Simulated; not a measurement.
# Cd2Nd4Pt4, r2SCAN: a self-consistent calculation at fixed positions

Program: an electronic-structure code (development build), plane waves with its own PAW datasets. The cell is a known structure type with other elements put in, then strained and with its atoms displaced. It was generated, and needn't be a real material.

## Input

Lengths are in Å, energies in eV and positions fractional. Keys for the starting density, mixing and convergence are left out.

```yaml
crystal:
  lattice:
    - [7.572874, 0.001812, 0.003897]
    - [0.001812, 7.561676, -0.003269]
    - [0.001964, -0.001647, 3.807026]
  atoms:
    - { symbol: Cd, position: [0.004547, 0.013817, 0.001409] }
    - { symbol: Cd, position: [0.501277, 0.501889, 0.970559] }
    - { symbol: Nd, position: [0.180483, 0.689425, 0.507291] }
    - { symbol: Nd, position: [0.325692, 0.159389, 0.50381] }
    - { symbol: Nd, position: [0.821291, 0.30772, 0.517159] }
    - { symbol: Nd, position: [0.675982, 0.828644, 0.512503] }
    - { symbol: Pt, position: [0.384505, 0.890546, 0.026404] }
    - { symbol: Pt, position: [0.127446, 0.390975, 0.988503] }
    - { symbol: Pt, position: [0.620641, 0.113911, 0.014775] }
    - { symbol: Pt, position: [0.874322, 0.61949, 0.985852] }
kpoints:
  mp_grid: { grid: [3, 3, 5], shift: [0.5, 0.0, 0.0] }
magnetization:
  spin_polarized: false
scf:
  occupations: { method: fermi_dirac, width: 0.0403 }
  lower_state_search: standard
hamiltonian:
  pseudopotentials: { kind: paw }
  xc: r2scan
basis:
  ecutwfc: 500
```

## Result

- Free energy: -96061.9621 eV per cell, -9606.1962 eV per atom (its zero depends on the PAW datasets)
- Energy extrapolated to zero smearing: -96061.8022 eV per cell
- Valence electrons: 168
- k-points at the start of the run: 23
- Spin: not polarised

Electrons near each atom are the smooth valence density's integral over a sphere (radii in Å: Cd 1.40, Nd 1.40, Pt 1.40). The spheres may overlap, only waves up to 11 Å⁻¹ are summed, and the values aren't ionic charges.

| Atom | Electrons |
|---|---|
| Cd 1 | 18.84 |
| Cd 2 | 18.80 |
| Nd 3 | 11.61 |
| Nd 4 | 11.66 |
| Nd 5 | 11.61 |
| Nd 6 | 11.65 |
| Pt 7 | 17.34 |
| Pt 8 | 17.14 |
| Pt 9 | 17.32 |
| Pt 10 | 17.15 |

Long-wave Fourier components of the smooth valence density, as its integral over the cell times exp(-iG·r), in electrons:

| h k l | d, Å | Re | Im |
|---|---|---|---|
| 1 0 0 | 7.573 | -1.83 | -0.11 |
| 0 1 0 | 7.562 | 3.78 | -0.55 |
| 1 1 0 | 5.352 | -6.21 | -1.69 |
| 1 -1 0 | 5.350 | -7.21 | 0.90 |
| 0 0 1 | 3.807 | 49.2 | 3.63 |
| 2 0 0 | 3.786 | 11.9 | -0.98 |
| 0 2 0 | 3.781 | 17.9 | -4.20 |
| 1 0 1 | 3.403 | -1.64 | 1.06 |
| 0 1 -1 | 3.402 | -2.26 | 5.66 |
| 1 0 -1 | 3.400 | 1.37 | -1.04 |
| 0 1 1 | 3.399 | -1.47 | -7.84 |
| 2 1 0 | 3.386 | -9.32 | -0.21 |
| 2 -1 0 | 3.385 | 11.1 | 1.41 |
| 1 2 0 | 3.383 | 9.86 | -5.18 |

This state isn't known to be the ground state.
